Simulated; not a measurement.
# Pt3S4Rb2, r2SCAN: a self-consistent calculation at fixed positions

Program: an electronic-structure code (development build), plane waves with its own PAW datasets. The cell is a known structure type with other elements put in, then strained and with its atoms displaced. It was generated, and needn't be a real material.

## Input

Lengths are in Å, energies in eV and positions fractional. Keys for the starting density, mixing and convergence are left out.

```yaml
crystal:
  lattice:
    - [-5.359117, -0.014984, 3.070733]
    - [5.48392, 0.073929, 3.282839]
    - [0.118074, 6.665604, 3.239512]
  atoms:
    - { symbol: Pt, position: [0.007004, 0.029958, 0.990249] }
    - { symbol: S, position: [0.719657, 0.046639, 0.203888] }
    - { symbol: S, position: [0.259822, 0.925986, 0.783114] }
    - { symbol: S, position: [0.98595, 0.318864, 0.737099] }
    - { symbol: S, position: [0.056073, 0.747643, 0.234125] }
    - { symbol: Pt, position: [0.99783, 0.498239, 0.014183] }
    - { symbol: Pt, position: [0.524273, 0.003854, 0.997829] }
    - { symbol: Rb, position: [0.62999, 0.64645, 0.679088] }
    - { symbol: Rb, position: [0.376105, 0.382834, 0.273974] }
kpoints:
  mp_grid: { grid: [4, 4, 3], shift: [0.5, 0.0, 0.0] }
magnetization:
  spin_polarized: false
scf:
  occupations: { method: fermi_dirac }
  lower_state_search: "off"
hamiltonian:
  pseudopotentials: { kind: paw }
  xc: r2scan
basis:
  ecutwfc: 500
```

## Result

- Free energy: -47796.1312 eV per cell, -5310.6812 eV per atom (its zero depends on the PAW datasets)
- Energy extrapolated to zero smearing: -47796.1303 eV per cell
- Valence electrons: 96
- k-points at the start of the run: 24
- Spin: not polarised

Electrons near each atom are the smooth valence density's integral over a sphere (radii in Å: Pt 1.40, S 1.32, Rb 1.40). The spheres may overlap, only waves up to 11 Å⁻¹ are summed, and the values aren't ionic charges.

| Atom | Electrons |
|---|---|
| Pt 1 | 17.32 |
| S 2 | 5.96 |
| S 3 | 5.51 |
| S 4 | 5.36 |
| S 5 | 5.35 |
| Pt 6 | 17.10 |
| Pt 7 | 17.26 |
| Rb 8 | 7.45 |
| Rb 9 | 7.46 |

Long-wave Fourier components of the smooth valence density, as the integral over the cell of the density times exp(-iG·r), in electrons:

| h k l | d, Å | Re | Im |
|---|---|---|---|
| 0 0 1 | 6.635 | 46.5 | -0.69 |
| 1 -1 0 | 5.418 | -10.5 | 4.86 |
| 0 1 1 | 5.184 | 15.9 | -2.44 |
| 0 1 0 | 5.095 | 12.2 | -1.36 |
| 1 0 1 | 5.005 | 15.2 | 1.35 |
| 1 0 0 | 4.979 | 13.4 | 0.72 |
| 1 -1 -1 | 4.230 | -17.1 | 2.46 |
| 1 -1 1 | 4.164 | -18.5 | 3.67 |
| 0 1 2 | 3.506 | 17.0 | 2.12 |
| 1 0 2 | 3.431 | 18.5 | 3.29 |
| 0 1 -1 | 3.424 | 18.0 | -4.81 |
| 1 0 -1 | 3.406 | 15.5 | 0.10 |
| 0 0 2 | 3.317 | 16.5 | -4.22 |
| 1 1 1 | 3.175 | 8.19 | 0.69 |

This state isn't known to be the ground state.
